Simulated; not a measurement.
# KI4As3, BLYP: a self-consistent calculation at fixed positions

Program: an electronic-structure code (development build), plane waves with its own PAW datasets. The cell is a known structure type with other elements put in, at an estimated volume. It was generated, and needn't be a real material.

## Input

Lengths are in Å, energies in eV and positions fractional. Keys for the starting density, mixing and convergence are left out.

```yaml
crystal:
  lattice:
    - [5.027177, 0.0, 0.0]
    - [-2.513589, 4.353669, 0.0]
    - [-2.513589, 1.451223, 13.618981]
  atoms:
    - { symbol: K, position: [0.5, 0.5, 0.5] }
    - { symbol: I, position: [0.09027, 0.90973, 0.27081] }
    - { symbol: I, position: [0.90973, 0.09027, 0.72919] }
    - { symbol: I, position: [0.30177, 0.69823, 0.90531] }
    - { symbol: I, position: [0.69823, 0.30177, 0.09469] }
    - { symbol: As, position: [0.22904, 0.77096, 0.68712] }
    - { symbol: As, position: [0.77096, 0.22904, 0.31288] }
    - { symbol: As, position: [0.0, 0.0, 0.0] }
kpoints:
  mp_grid: { grid: [4, 4, 2], shift: [0.5, 0.5, 0.5] }
magnetization:
  spin_polarized: false
scf:
  occupations: { method: fermi_dirac }
  lower_state_search: "off"
hamiltonian:
  pseudopotentials: { kind: paw }
  xc: blyp
basis:
  ecutwfc: 420
```

## Result

- Free energy: -46263.3815 eV per cell, -5782.9227 eV per atom (its zero depends on the PAW datasets)
- Energy extrapolated to zero smearing: -46263.2219 eV per cell
- Valence electrons: 122
- k-points at the start of the run: 10
- Spin: not polarised

Electrons near each atom are the smooth valence density's integral over a sphere (radii in Å: K 1.40, I 1.40, As 1.40). The spheres may overlap, only waves up to 11 Å⁻¹ are summed, and the values aren't ionic charges.

| Atom | Electrons |
|---|---|
| K 1 | 7.78 |
| I 2 | 15.03 |
| I 3 | 15.03 |
| I 4 | 15.03 |
| I 5 | 15.03 |
| As 6 | 13.73 |
| As 7 | 13.73 |
| As 8 | 13.51 |

Long-wave Fourier components of the smooth valence density, as its integral over the cell times exp(-iG·r), in electrons:

| h k l | d, Å | Re | Im |
|---|---|---|---|
| 0 0 1 | 13.619 | 17.8 | 0.00 |
| 0 0 2 | 6.809 | -15.9 | 0.00 |
| 0 0 3 | 4.540 | 33.0 | 0.00 |
| 1 -1 -1 | 4.329 | 22.3 | 0.00 |
| 0 1 0 | 4.329 | 22.3 | 0.00 |
| 1 0 0 | 4.329 | 22.3 | 0.00 |
| 1 -1 0 | 4.258 | -14.5 | 0.00 |
| 0 1 1 | 4.258 | -14.5 | 0.00 |
| 1 0 -1 | 4.258 | -14.5 | 0.00 |
| 1 -1 -2 | 4.005 | 28.7 | 0.00 |
| 0 1 -1 | 4.005 | 28.7 | 0.00 |
| 1 0 1 | 4.005 | 28.7 | 0.00 |
| 0 1 2 | 3.842 | -27.7 | 0.00 |
| 1 0 -2 | 3.842 | -27.7 | 0.00 |

This state isn't known to be the ground state.
